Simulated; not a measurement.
# CoCs2F6, PBE +U: a self-consistent calculation at fixed positions

Program: an electronic-structure code (development build), plane waves with its own PAW datasets. The cell is a known structure type with other elements put in, at an estimated volume. It was generated, and needn't be a real material.

## Input

Lengths are in Å, energies in eV and positions fractional. Keys for the starting density, mixing and convergence are left out.

```yaml
crystal:
  lattice:
    - [0.0, 4.4786778, 4.4786778]
    - [4.4786778, 0.0, 4.4786778]
    - [4.4786778, 4.4786778, 0.0]
  atoms:
    - { symbol: Co, position: [0.0, 0.0, 0.0], spin: 5.0 }
    - { symbol: Cs, position: [0.25, 0.25, 0.25] }
    - { symbol: Cs, position: [0.75, 0.75, 0.75] }
    - { symbol: F, position: [0.79342613, 0.20657387, 0.20657387] }
    - { symbol: F, position: [0.20657387, 0.79342613, 0.79342613] }
    - { symbol: F, position: [0.20657387, 0.79342613, 0.20657387] }
    - { symbol: F, position: [0.79342613, 0.20657387, 0.79342613] }
    - { symbol: F, position: [0.20657387, 0.20657387, 0.79342613] }
    - { symbol: F, position: [0.79342613, 0.79342613, 0.20657387] }
kpoints:
  mp_grid: { grid: [4, 4, 4], shift: [0.0, 0.0, 0.0] }
magnetization:
  spin_polarized: true
scf:
  occupations: { method: fermi_dirac, width: 0.0495 }
hamiltonian:
  pseudopotentials: { kind: paw }
  xc: pbe
  hubbard:
    projectors: all-electron-ortho-atomic
    sites: [{ species: Co, l: d, u_eff: 5.87 }]
basis:
  ecutwfc: 420
```

## Result

- Free energy: -21318.7174 eV per cell, -2368.7464 eV per atom (its zero depends on the PAW datasets)
- Energy extrapolated to zero smearing: -21318.7174 eV per cell
- Valence electrons: 77
- k-points at the start of the run: 36 (the crystal's symmetry wasn't imposed)
- Spin: collinear
- Total spin moment of the cell: about 1.0 μB

Electrons near each atom are the smooth valence density's integral over a sphere (radii in Å: Co 1.39, Cs 1.40, F 0.96). The spheres may overlap, only waves up to 11 Å⁻¹ are summed, and the values aren't ionic charges. The spin moments are the program's own, from other spheres that don't overlap.

| Atom | Electrons | Spin moment, μB |
|---|---|---|
| Co 1 | 17.92 | 1.23 |
| Cs 2 | 6.66 | 0.00 |
| Cs 3 | 6.66 | 0.00 |
| F 4 | 6.66 | -0.06 |
| F 5 | 6.66 | -0.06 |
| F 6 | 6.66 | -0.06 |
| F 7 | 6.66 | -0.06 |
| F 8 | 6.66 | -0.06 |
| F 9 | 6.66 | -0.06 |

Eigenvalues of the Hubbard occupation matrices (spin up; spin down):

- Co 1 3d: 0.56 0.56 1.00 1.00 1.00; 0.13 0.33 0.33 1.00 1.00

Long-wave Fourier components of the smooth valence density, as its integral over the cell times exp(-iG·r), in electrons:

| h k l | d, Å | Re | Im |
|---|---|---|---|
| 0 0 1 | 5.171 | 25.3 | 0.00 |
| 0 1 0 | 5.171 | 25.3 | 0.00 |
| 1 0 0 | 5.171 | 25.3 | 0.00 |
| 1 1 1 | 5.171 | 25.3 | 0.00 |
| 0 1 1 | 4.479 | 18.1 | 0.00 |
| 1 0 1 | 4.479 | 18.1 | 0.00 |
| 1 1 0 | 4.479 | 18.1 | 0.00 |
| 0 1 -1 | 3.167 | 11.2 | 0.00 |
| 1 0 -1 | 3.167 | 11.2 | 0.00 |
| 1 1 2 | 3.167 | 11.2 | 0.00 |
| 1 2 1 | 3.167 | 11.2 | 0.00 |
| 1 -1 0 | 3.167 | 11.2 | 0.00 |
| 2 1 1 | 3.167 | 11.2 | 0.00 |
| 0 1 2 | 2.701 | 9.53 | 0.00 |

This state isn't known to be the ground state.
